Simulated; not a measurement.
# Os2Tl4, PBE with spin-orbit coupling: a self-consistent calculation at fixed positions

Program: an electronic-structure code (development build), plane waves with its own PAW datasets. The cell is a known structure type with other elements put in, at an estimated volume. It was generated, and needn't be a real material.

## Input

Lengths are in Å, energies in eV and positions fractional. Keys for the starting density, mixing and convergence are left out.

```yaml
crystal:
  lattice:
    - [4.17029096, 0.0, 4.26825053]
    - [-2.08514548, 3.61158358, 0.0]
    - [4.17029096, 0.0, -4.26825053]
  atoms:
    - { symbol: Os, position: [0.0, 0.0, 0.0], spin: 2, spin_axis: [0.69885, 0.0, -0.71527] }
    - { symbol: Os, position: [0.5, 0.0, 0.5], spin: 2, spin_axis: [0.69885, 0.0, -0.71527] }
    - { symbol: Tl, position: [0.41665, 0.6667, 0.91665] }
    - { symbol: Tl, position: [0.91665, 0.6667, 0.41665] }
    - { symbol: Tl, position: [0.0833, 0.3333, 0.5833] }
    - { symbol: Tl, position: [0.5833, 0.3333, 0.0833] }
kpoints:
  mp_grid: { grid: [3, 5, 3], shift: [0.5, 0.0, 0.5] }
magnetization:
  noncollinear: true
  spin_orbit: true
scf:
  occupations: { method: gaussian, width: 0.0532 }
hamiltonian:
  pseudopotentials: { kind: paw_fr }
  xc: pbe
basis:
  ecutwfc: 420
```

## Result

- Free energy: -68731.2027 eV per cell, -11455.2005 eV per atom (its zero depends on the PAW datasets)
- Energy extrapolated to zero smearing: -68731.1996 eV per cell
- Valence electrons: 84
- k-points at the start of the run: 45
- Spin: spinor wavefunctions
- Total spin moment of the cell: about (0.0, 0.0, -1.3) μB

Electrons near each atom are the smooth valence density's integral over a sphere (radii in Å: Os 1.40, Tl 1.40). The spheres may overlap, only waves up to 11 Å⁻¹ are summed, and the values aren't ionic charges. The spin moments are the program's own, under a smooth weight round each atom that overlaps its neighbours', so an atom can show some of a neighbour's spin and they needn't add up to the total.

| Atom | Electrons | Spin moment (x, y, z), μB |
|---|---|---|
| Os 1 | 14.37 | 0.00, 0.00, -0.46 |
| Os 2 | 14.37 | 0.00, 0.00, -0.46 |
| Tl 3 | 11.86 | 0.00, 0.00, 0.00 |
| Tl 4 | 11.86 | 0.00, 0.00, 0.00 |
| Tl 5 | 11.86 | 0.00, 0.00, 0.00 |
| Tl 6 | 11.86 | 0.00, 0.00, 0.00 |

Long-wave Fourier components of the smooth valence density, as its integral over the cell times exp(-iG·r), in electrons:

| h k l | d, Å | Re | Im |
|---|---|---|---|
| 1 0 -1 | 4.268 | -13.0 | 0.00 |
| 0 1 0 | 3.612 | 4.98 | 0.00 |
| 1 0 1 | 3.612 | 4.96 | -0.01 |
| 1 -1 1 | 3.612 | 4.96 | -0.01 |
| 1 -1 -1 | 2.757 | 28.9 | 0.00 |
| 1 1 -1 | 2.757 | 28.9 | 0.00 |
| 0 0 2 | 2.757 | 28.9 | 0.00 |
| 0 1 -2 | 2.757 | 28.9 | 0.00 |
| 2 0 0 | 2.757 | 28.9 | 0.00 |
| 2 -1 0 | 2.757 | 28.9 | 0.00 |
| 2 0 -2 | 2.134 | 28.7 | 0.00 |
| 1 1 1 | 2.085 | 27.4 | 0.01 |
| 1 -2 1 | 2.085 | 27.4 | 0.01 |
| 2 -1 2 | 2.085 | 27.4 | 0.01 |

This state isn't known to be the ground state.
